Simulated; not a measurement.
# Mo2Se4Ag2, r2SCAN +U with spin-orbit coupling: a self-consistent calculation at fixed positions

Program: an electronic-structure code (development build), plane waves with its own PAW datasets. The cell is a known structure type with other elements put in, at an estimated volume. It was generated, and needn't be a real material.

## Input

Lengths are in Å, energies in eV and positions fractional. Keys for the starting density, mixing and convergence are left out.

```yaml
crystal:
  lattice:
    - [1.841955, 1.063455, 7.211159]
    - [-1.841955, 3.190365, 0.0]
    - [5.525865, -1.063455, -7.211159]
  atoms:
    - { symbol: Mo, position: [0.0, 0.0, 0.0], spin: 2, spin_axis: [0.60412, -0.11626, -0.78837] }
    - { symbol: Mo, position: [0.5, 0.0, 0.5], spin: -2, spin_axis: [0.60412, -0.11626, -0.78837] }
    - { symbol: Se, position: [0.46, 0.27, 0.27] }
    - { symbol: Se, position: [0.96, 0.27, 0.77] }
    - { symbol: Se, position: [0.048, 0.726, 0.226] }
    - { symbol: Se, position: [0.548, 0.726, 0.726] }
    - { symbol: Ag, position: [0.31, 0.845, 0.845] }
    - { symbol: Ag, position: [0.81, 0.845, 0.345] }
kpoints:
  mp_grid: { grid: [4, 6, 3], shift: [0.5, 0.0, 0.5] }
magnetization:
  noncollinear: true
  spin_orbit: true
scf:
  occupations: { method: fermi_dirac }
hamiltonian:
  pseudopotentials: { kind: paw_fr }
  xc: r2scan
  hubbard:
    projectors: all-electron-ortho-atomic
    sites: [{ species: Mo, l: d, u: 4.39, j: 0.89 }]
basis:
  ecutwfc: 500
```

## Result

- Free energy: -47012.4441 eV per cell, -5876.5555 eV per atom (its zero depends on the PAW datasets)
- Energy extrapolated to zero smearing: -47012.4440 eV per cell
- Valence electrons: 130
- k-points at the start of the run: 36
- Spin: spinor wavefunctions
- Total spin moment of the cell: about (0.0, 0.0, 0.0) μB

Electrons near each atom are the smooth valence density's integral over a sphere (radii in Å: Mo 1.40, Se 1.40, Ag 1.40). The spheres may overlap, only waves up to 11 Å⁻¹ are summed, and the values aren't ionic charges. The spin moments are the program's own, under a smooth weight round each atom that overlaps its neighbours', so an atom can show some of a neighbour's spin and they needn't add up to the total.

| Atom | Electrons | Spin moment (x, y, z), μB |
|---|---|---|
| Mo 1 | 12.78 | 1.11, -0.21, -1.44 |
| Mo 2 | 12.78 | -1.11, 0.21, 1.44 |
| Se 3 | 15.36 | -0.02, 0.00, 0.03 |
| Se 4 | 15.36 | 0.02, 0.00, -0.03 |
| Se 5 | 15.42 | 0.02, 0.00, -0.03 |
| Se 6 | 15.42 | -0.02, 0.00, 0.03 |
| Ag 7 | 17.91 | 0.00, 0.00, 0.00 |
| Ag 8 | 17.91 | 0.00, 0.00, 0.00 |

Eigenvalues of the Hubbard occupation matrices (spin and orbital together):

- Mo 1 4d: 0.09 0.10 0.10 0.43 0.43 0.45 0.45 0.97 0.97 0.98
- Mo 2 4d: 0.09 0.10 0.10 0.43 0.43 0.45 0.45 0.97 0.97 0.98

Long-wave Fourier components of the smooth valence density, as its integral over the cell times exp(-iG·r), in electrons:

| h k l | d, Å | Re | Im |
|---|---|---|---|
| 1 0 -1 | 7.211 | 14.5 | -8.50 |
| 2 0 -2 | 3.606 | 11.0 | 14.5 |
| 0 1 0 | 3.156 | 24.7 | 21.6 |
| 0 1 -2 | 3.156 | 24.7 | -21.6 |
| 1 0 1 | 3.156 | 24.8 | -21.6 |
| 1 1 -1 | 3.060 | -36.3 | -22.8 |
| 0 0 2 | 3.060 | -36.3 | 22.8 |
| 1 -1 1 | 3.060 | -36.3 | -22.8 |
| 1 -1 -1 | 2.748 | 31.7 | 14.5 |
| 1 1 -3 | 2.748 | 31.7 | 14.5 |
| 2 0 0 | 2.748 | 31.8 | 14.5 |
| 2 1 -2 | 2.568 | -8.46 | 23.7 |
| 1 0 -3 | 2.568 | -8.42 | 23.7 |
| 2 -1 0 | 2.568 | -8.46 | 23.7 |

This state isn't known to be the ground state.
